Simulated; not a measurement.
# Sc2Ni4, PBE: a self-consistent calculation at fixed positions

Program: an electronic-structure code (development build), plane waves with its own PAW datasets. The cell is strained, with displaced atoms. It was generated, and needn't be a real material.

## Input

Lengths are in Å, energies in eV and positions fractional. Keys for the starting density, mixing and convergence are left out.

```yaml
crystal:
  lattice:
    - [-0.02628, 3.452141, 3.515032]
    - [3.384134, 0.091818, 3.396935]
    - [3.373634, 3.323544, 0.102318]
  atoms:
    - { symbol: Sc, position: [0.017813, 0.994548, 0.006035] }
    - { symbol: Sc, position: [0.237839, 0.258175, 0.283409] }
    - { symbol: Ni, position: [0.636748, 0.609314, 0.639562] }
    - { symbol: Ni, position: [0.123882, 0.627424, 0.605722] }
    - { symbol: Ni, position: [0.633142, 0.612506, 0.122876] }
    - { symbol: Ni, position: [0.625408, 0.097231, 0.63124] }
kpoints:
  mp_grid: { grid: [5, 5, 5], shift: [0.5, 0.0, 0.0] }
magnetization:
  spin_polarized: false
scf:
  occupations: { method: fermi_dirac }
  lower_state_search: "off"
hamiltonian:
  pseudopotentials: { kind: paw }
  xc: pbe
basis:
  ecutwfc: 420
```

## Result

- Free energy: -27633.0649 eV per cell, -4605.5108 eV per atom (its zero depends on the PAW datasets)
- Energy extrapolated to zero smearing: -27632.9974 eV per cell
- Valence electrons: 94
- k-points at the start of the run: 63
- Spin: not polarised

Electrons near each atom are the smooth valence density's integral over a sphere (radii in Å: Sc 1.40, Ni 1.38). The spheres may overlap, only waves up to 11 Å⁻¹ are summed, and the values aren't ionic charges.

| Atom | Electrons |
|---|---|
| Sc 1 | 9.82 |
| Sc 2 | 9.77 |
| Ni 3 | 18.08 |
| Ni 4 | 18.07 |
| Ni 5 | 18.11 |
| Ni 6 | 18.12 |

Long-wave Fourier components of the smooth valence density, as the integral over the cell of the density times exp(-iG·r), in electrons:

| h k l | d, Å | Re | Im |
|---|---|---|---|
| 1 0 0 | 4.006 | -11.7 | 14.3 |
| 1 1 1 | 3.965 | -8.42 | -18.5 |
| 0 1 0 | 3.824 | -14.0 | 14.1 |
| 0 0 1 | 3.807 | -14.9 | 13.7 |
| 1 1 0 | 3.399 | -1.61 | -0.92 |
| 0 1 1 | 3.392 | -1.39 | 1.67 |
| 1 0 1 | 3.337 | -4.27 | -0.03 |
| 2 1 1 | 2.463 | 10.4 | -0.05 |
| 1 0 -1 | 2.406 | 10.0 | 3.87 |
| 1 2 1 | 2.396 | 10.4 | -3.02 |
| 1 -1 0 | 2.391 | 9.93 | -1.85 |
| 1 1 2 | 2.366 | 9.32 | 2.40 |
| 0 1 -1 | 2.307 | 9.59 | -1.50 |
| 2 1 0 | 2.088 | 21.1 | 17.0 |

This state isn't known to be the ground state. Spin polarisation was switched off, and a magnetic state may lie much lower.
